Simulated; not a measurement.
# Mo2, a composed functional: a self-consistent calculation at fixed positions

Program: an electronic-structure code (development build), plane waves with its own PAW datasets. The cell is a known structure type with other elements put in, then strained and with its atoms displaced. It was generated, and needn't be a real material.

## Input

Lengths are in Å, energies in eV and positions fractional. Keys for the starting density, mixing and convergence are left out.

```yaml
crystal:
  lattice:
    - [1.359204, 2.451788, -0.033744]
    - [-1.378772, 2.463085, 0.006097]
    - [-0.062402, -0.025001, 4.407949]
  atoms:
    - { symbol: Mo, position: [0.357281, 0.33385, 0.25766] }
    - { symbol: Mo, position: [0.764846, 0.613501, 0.724612] }
kpoints:
  mp_grid: { grid: [7, 7, 4], shift: [0.0, 0.0, 0.5] }
magnetization:
  spin_polarized: false
scf:
  occupations: { method: methfessel_paxton, width: 0.0123 }
  lower_state_search: "off"
hamiltonian:
  pseudopotentials: { kind: paw }
  xc: { exchange: slater, correlation: pbe }
basis:
  ecutwfc: 420
```

## Result

- Free energy: -9591.9384 eV per cell, -4795.9692 eV per atom (its zero depends on the PAW datasets)
- Energy extrapolated to zero smearing: -9591.9384 eV per cell
- Valence electrons: 28
- k-points at the start of the run: 98
- Spin: not polarised

Electrons near each atom are the smooth valence density's integral over a sphere (radii in Å: Mo 1.40). The spheres may overlap, only waves up to 11 Å⁻¹ are summed, and the values aren't ionic charges.

| Atom | Electrons |
|---|---|
| Mo 1 | 13.08 |
| Mo 2 | 13.08 |

Long-wave Fourier components of the smooth valence density, as its integral over the cell times exp(-iG·r), in electrons:

| h k l | d, Å | Re | Im |
|---|---|---|---|
| 0 0 1 | 4.406 | -2.18 | -0.12 |
| 1 1 0 | 2.457 | -6.56 | 1.46 |
| 0 1 0 | 2.400 | -7.36 | -1.23 |
| 1 0 0 | 2.383 | -3.06 | 1.24 |
| 0 0 2 | 2.203 | -9.84 | -1.10 |
| 1 1 -1 | 2.157 | -7.27 | 2.04 |
| 1 1 1 | 2.136 | 8.46 | -1.39 |
| 0 1 1 | 2.125 | -6.51 | -1.46 |
| 1 0 -1 | 2.123 | 8.49 | -3.99 |
| 0 1 -1 | 2.090 | 7.72 | 0.85 |
| 1 0 1 | 2.070 | -7.96 | 2.71 |
| 1 1 -2 | 1.650 | 3.87 | -1.32 |
| 1 0 -2 | 1.643 | 0.45 | -0.24 |
| 0 1 2 | 1.639 | 4.22 | 1.20 |

This state isn't known to be the ground state.
